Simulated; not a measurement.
# SbBe, a composed functional: a self-consistent calculation at fixed positions

Program: an electronic-structure code (development build), plane waves with its own PAW datasets. The cell is a slab in vacuum. It was generated, and needn't be a real material.

## Input

Lengths are in Å, energies in eV and positions fractional. Keys for the starting density, mixing and convergence are left out.

```yaml
crystal:
  lattice:
    - [5.364867, 0.0, 0.0]
    - [-0.052349, -3.876037, 0.0]
    - [0.0, 0.0, 17.00770714]
  atoms:
    - { symbol: Sb, position: [0.754632, 0.255328, 0.49977342] }
    - { symbol: Be, position: [0.253263, 0.211981, 0.50022658] }
kpoints:
  mp_grid: { grid: [4, 5, 1], shift: [0.5, 0.0, 0.0] }
magnetization:
  spin_polarized: false
scf:
  occupations: { method: fermi_dirac }
  lower_state_search: "off"
hamiltonian:
  pseudopotentials: { kind: paw }
  xc: { exchange: { b88: 0.29, rpw86: 0.71 }, correlation: pbe }
efield:
  axis: 3
  dipole_correction: true
  amplitude: 0.09
basis:
  ecutwfc: 420
```

## Result

- Free energy: -6617.3147 eV per cell, -3308.6573 eV per atom (its zero depends on the PAW datasets)
- Energy extrapolated to zero smearing: -6617.2718 eV per cell
- Valence electrons: 17
- k-points at the start of the run: 10
- Spin: not polarised

Electrons near each atom are the smooth valence density's integral over a sphere (radii in Å: Sb 1.40, Be 1.31). The spheres may overlap, only waves up to 11 Å⁻¹ are summed, and the values aren't ionic charges.

| Atom | Electrons |
|---|---|
| Sb 1 | 12.89 |
| Be 2 | 1.15 |

Long-wave Fourier components of the smooth valence density, as its integral over the cell times exp(-iG·r), in electrons:

| h k l | d, Å | Re | Im |
|---|---|---|---|
| 0 0 1 | 17.008 | -16.6 | -0.03 |
| 0 0 2 | 8.504 | 15.4 | 0.05 |
| 0 0 3 | 5.669 | -13.8 | -0.06 |
| 1 0 0 | 5.364 | 0.34 | 11.2 |
| 1 0 1 | 5.116 | -0.31 | -11.1 |
| 1 0 -1 | 5.116 | -0.35 | -11.1 |
| 1 0 2 | 4.537 | 0.28 | 10.6 |
| 1 0 -2 | 4.537 | 0.35 | 10.5 |
| 0 0 4 | 4.252 | 12.0 | 0.07 |
| 1 0 3 | 3.897 | -0.24 | -9.82 |
| 1 0 -3 | 3.897 | -0.34 | -9.82 |
| 0 1 0 | 3.876 | -0.16 | -11.4 |
| 0 1 1 | 3.779 | 0.15 | 11.2 |
| 0 1 -1 | 3.779 | 0.18 | 11.2 |

This state isn't known to be the ground state.
